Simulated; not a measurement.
# K2NaF6Mo, PBE: a self-consistent calculation at fixed positions

Program: an electronic-structure code (development build), plane waves with its own PAW datasets. The cell matches entry 1527543 of the Crystallography Open Database, at 0.977 times its volume per atom.

## Input

Lengths are in Å, energies in eV and positions fractional. Keys for the starting density, mixing and convergence are left out.

```yaml
crystal:
  lattice:
    - [0.0, 4.217027, 4.217027]
    - [4.217027, 0.0, 4.217027]
    - [4.217027, 4.217027, 0.0]
  atoms:
    - { symbol: K, position: [0.25, 0.25, 0.25] }
    - { symbol: K, position: [0.75, 0.75, 0.75] }
    - { symbol: Na, position: [0.5, 0.5, 0.5] }
    - { symbol: F, position: [0.76, 0.24, 0.24] }
    - { symbol: F, position: [0.24, 0.76, 0.24] }
    - { symbol: F, position: [0.24, 0.76, 0.76] }
    - { symbol: F, position: [0.76, 0.24, 0.76] }
    - { symbol: F, position: [0.24, 0.24, 0.76] }
    - { symbol: F, position: [0.76, 0.76, 0.24] }
    - { symbol: Mo, position: [0.0, 0.0, 0.0] }
kpoints:
  mp_grid: { grid: [4, 4, 4], shift: [0.0, 0.0, 0.0] }
magnetization:
  spin_polarized: false
scf:
  occupations: { method: fermi_dirac }
  lower_state_search: "off"
hamiltonian:
  pseudopotentials: { kind: paw }
  xc: pbe
basis:
  ecutwfc: 420
```

## Result

- Free energy: -14376.4953 eV per cell, -1437.6495 eV per atom (its zero depends on the PAW datasets)
- Energy extrapolated to zero smearing: -14376.2937 eV per cell
- Valence electrons: 83
- k-points at the start of the run: 8
- Spin: not polarised

Electrons near each atom are the smooth valence density's integral over a sphere (radii in Å: K 1.40, Na 1.40, F 0.96, Mo 1.40). The spheres may overlap, only waves up to 11 Å⁻¹ are summed, and the values aren't ionic charges.

| Atom | Electrons |
|---|---|
| K 1 | 7.80 |
| K 2 | 7.80 |
| Na 3 | 8.63 |
| F 4 | 6.73 |
| F 5 | 6.73 |
| F 6 | 6.73 |
| F 7 | 6.73 |
| F 8 | 6.73 |
| F 9 | 6.73 |
| Mo 10 | 13.02 |

Long-wave Fourier components of the smooth valence density, as its integral over the cell times exp(-iG·r), in electrons:

| h k l | d, Å | Re | Im |
|---|---|---|---|
| 0 0 1 | 4.869 | 5.39 | 0.00 |
| 0 1 0 | 4.869 | 5.39 | 0.00 |
| 1 0 0 | 4.869 | 5.39 | 0.00 |
| 1 1 1 | 4.869 | 5.39 | 0.00 |
| 0 1 1 | 4.217 | 17.3 | 0.00 |
| 1 0 1 | 4.217 | 17.3 | 0.00 |
| 1 1 0 | 4.217 | 17.3 | 0.00 |
| 0 1 -1 | 2.982 | 13.5 | 0.00 |
| 1 0 -1 | 2.982 | 13.5 | 0.00 |
| 1 1 2 | 2.982 | 13.5 | 0.00 |
| 1 2 1 | 2.982 | 13.5 | 0.00 |
| 1 -1 0 | 2.982 | 13.5 | 0.00 |
| 2 1 1 | 2.982 | 13.5 | 0.00 |
| 1 1 -1 | 2.543 | -0.40 | 0.00 |

This state isn't known to be the ground state.
